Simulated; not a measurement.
# Bi4Sm2Au2, r2SCAN: a self-consistent calculation at fixed positions

Program: an electronic-structure code (development build), plane waves with its own PAW datasets. The cell matches entry 1561802 of the Crystallography Open Database, at 0.971 times its volume per atom.

## Input

Lengths are in Å, energies in eV and positions fractional. Keys for the starting density, mixing and convergence are left out.

```yaml
crystal:
  lattice:
    - [4.55415548, 0.0, 0.0]
    - [0.0, 4.55415548, 0.0]
    - [0.0, 0.0, 9.6519577]
  atoms:
    - { symbol: Bi, position: [0.25, 0.25, 0.8153] }
    - { symbol: Bi, position: [0.75, 0.75, 0.1847] }
    - { symbol: Sm, position: [0.75, 0.75, 0.7635] }
    - { symbol: Sm, position: [0.25, 0.25, 0.2365] }
    - { symbol: Bi, position: [0.75, 0.25, 0.5] }
    - { symbol: Bi, position: [0.25, 0.75, 0.5] }
    - { symbol: Au, position: [0.75, 0.25, 0.0] }
    - { symbol: Au, position: [0.25, 0.75, 0.0] }
kpoints:
  mp_grid: { grid: [4, 4, 2], shift: [0.0, 0.0, 0.0] }
magnetization:
  spin_polarized: true
scf:
  occupations: { method: fermi_dirac }
hamiltonian:
  pseudopotentials: { kind: paw }
  xc: r2scan
basis:
  ecutwfc: 500
```

## Result

- Free energy: -92492.2556 eV per cell, -11561.5320 eV per atom (its zero depends on the PAW datasets)
- Energy extrapolated to zero smearing: -92492.1397 eV per cell
- Valence electrons: 130
- k-points at the start of the run: 20 (the crystal's symmetry wasn't imposed)
- Spin: collinear
- Total spin moment of the cell: about 0.0 μB

Electrons near each atom are the smooth valence density's integral over a sphere (radii in Å: Bi 1.40, Sm 1.40, Au 1.40). The spheres may overlap, only waves up to 11 Å⁻¹ are summed, and the values aren't ionic charges. The spin moments are the program's own, from other spheres that don't overlap.

| Atom | Electrons | Spin moment, μB |
|---|---|---|
| Bi 1 | 12.99 | -0.03 |
| Bi 2 | 12.99 | 0.03 |
| Sm 3 | 13.77 | 5.61 |
| Sm 4 | 13.77 | -5.61 |
| Bi 5 | 12.91 | 0.00 |
| Bi 6 | 12.91 | 0.00 |
| Au 7 | 17.96 | 0.00 |
| Au 8 | 17.96 | 0.00 |

Long-wave Fourier components of the smooth valence density, as its integral over the cell times exp(-iG·r), in electrons:

| h k l | d, Å | Re | Im |
|---|---|---|---|
| 0 0 1 | 9.652 | 21.9 | 0.00 |
| 0 0 2 | 4.826 | 14.5 | 0.00 |
| 0 1 1 | 4.119 | -3.14 | 0.00 |
| 0 1 -1 | 4.119 | 3.14 | 0.00 |
| 1 0 1 | 4.119 | -3.14 | 0.00 |
| 1 0 -1 | 4.119 | 3.14 | 0.00 |
| 0 1 2 | 3.312 | 9.54 | 0.00 |
| 0 1 -2 | 3.312 | -9.54 | 0.00 |
| 1 0 2 | 3.312 | 9.54 | 0.00 |
| 1 0 -2 | 3.312 | -9.54 | 0.00 |
| 1 1 0 | 3.220 | 6.47 | 0.00 |
| 1 -1 0 | 3.220 | -6.47 | 0.00 |
| 0 0 3 | 3.217 | -12.8 | 0.00 |
| 1 1 1 | 3.055 | -0.17 | 0.00 |

This state isn't known to be the ground state. An open f shell has many self-consistent states, and a run often ends in a higher one.
